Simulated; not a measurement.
# NaCo4As3, PBE: a self-consistent calculation at fixed positions

Program: an electronic-structure code (development build), plane waves with its own PAW datasets. The cell is a known structure type with other elements put in, then strained and with its atoms displaced. It was generated, and needn't be a real material.

## Input

Lengths are in Å, energies in eV and positions fractional. Keys for the starting density, mixing and convergence are left out.

```yaml
crystal:
  lattice:
    - [2.058643, 3.532113, 0.013355]
    - [-2.047402, 3.525623, 0.007074]
    - [0.012756, -2.321593, 10.707178]
  atoms:
    - { symbol: Na, position: [0.4873, 0.525878, 0.505509] }
    - { symbol: Co, position: [0.112387, 0.081651, 0.27402] }
    - { symbol: Co, position: [0.870529, 0.896041, 0.715634] }
    - { symbol: Co, position: [0.285226, 0.34634, 0.91872] }
    - { symbol: Co, position: [0.680662, 0.704605, 0.091668] }
    - { symbol: As, position: [0.224715, 0.250051, 0.679183] }
    - { symbol: As, position: [0.787334, 0.75457, 0.312403] }
    - { symbol: As, position: [0.034797, 0.0026, 0.014888] }
kpoints:
  mp_grid: { grid: [5, 5, 2], shift: [0.0, 0.0, 0.5] }
magnetization:
  spin_polarized: false
scf:
  occupations: { method: fermi_dirac }
  lower_state_search: "off"
hamiltonian:
  pseudopotentials: { kind: paw }
  xc: pbe
basis:
  ecutwfc: 420
```

## Result

- Free energy: -36558.0591 eV per cell, -4569.7574 eV per atom (its zero depends on the PAW datasets)
- Energy extrapolated to zero smearing: -36557.9284 eV per cell
- Valence electrons: 122
- k-points at the start of the run: 25
- Spin: not polarised

Electrons near each atom are the smooth valence density's integral over a sphere (radii in Å: Na 1.40, Co 1.39, As 1.40). The spheres may overlap, only waves up to 11 Å⁻¹ are summed, and the values aren't ionic charges.

| Atom | Electrons |
|---|---|
| Na 1 | 8.27 |
| Co 2 | 16.49 |
| Co 3 | 16.50 |
| Co 4 | 16.28 |
| Co 5 | 16.50 |
| As 6 | 14.19 |
| As 7 | 14.15 |
| As 8 | 14.11 |

Long-wave Fourier components of the smooth valence density, as its integral over the cell times exp(-iG·r), in electrons:

| h k l | d, Å | Re | Im |
|---|---|---|---|
| 0 0 1 | 10.714 | 16.2 | -2.48 |
| 0 0 2 | 5.357 | -11.1 | -6.68 |
| 0 0 3 | 3.571 | 37.3 | 0.91 |
| 1 0 0 | 3.535 | 18.9 | -2.99 |
| 0 1 0 | 3.523 | 15.3 | 4.45 |
| 1 1 -1 | 3.506 | 26.2 | 0.83 |
| 1 0 -1 | 3.466 | -9.22 | -1.76 |
| 0 1 -1 | 3.461 | -14.1 | 4.04 |
| 1 1 0 | 3.451 | -16.9 | -0.26 |
| 1 0 1 | 3.257 | 18.5 | -4.54 |
| 0 1 1 | 3.243 | 20.6 | -4.62 |
| 1 1 -2 | 3.224 | 27.0 | -3.16 |
| 0 1 -2 | 3.103 | -32.0 | 3.67 |
| 1 0 -2 | 3.103 | -32.7 | -6.55 |

This state isn't known to be the ground state.
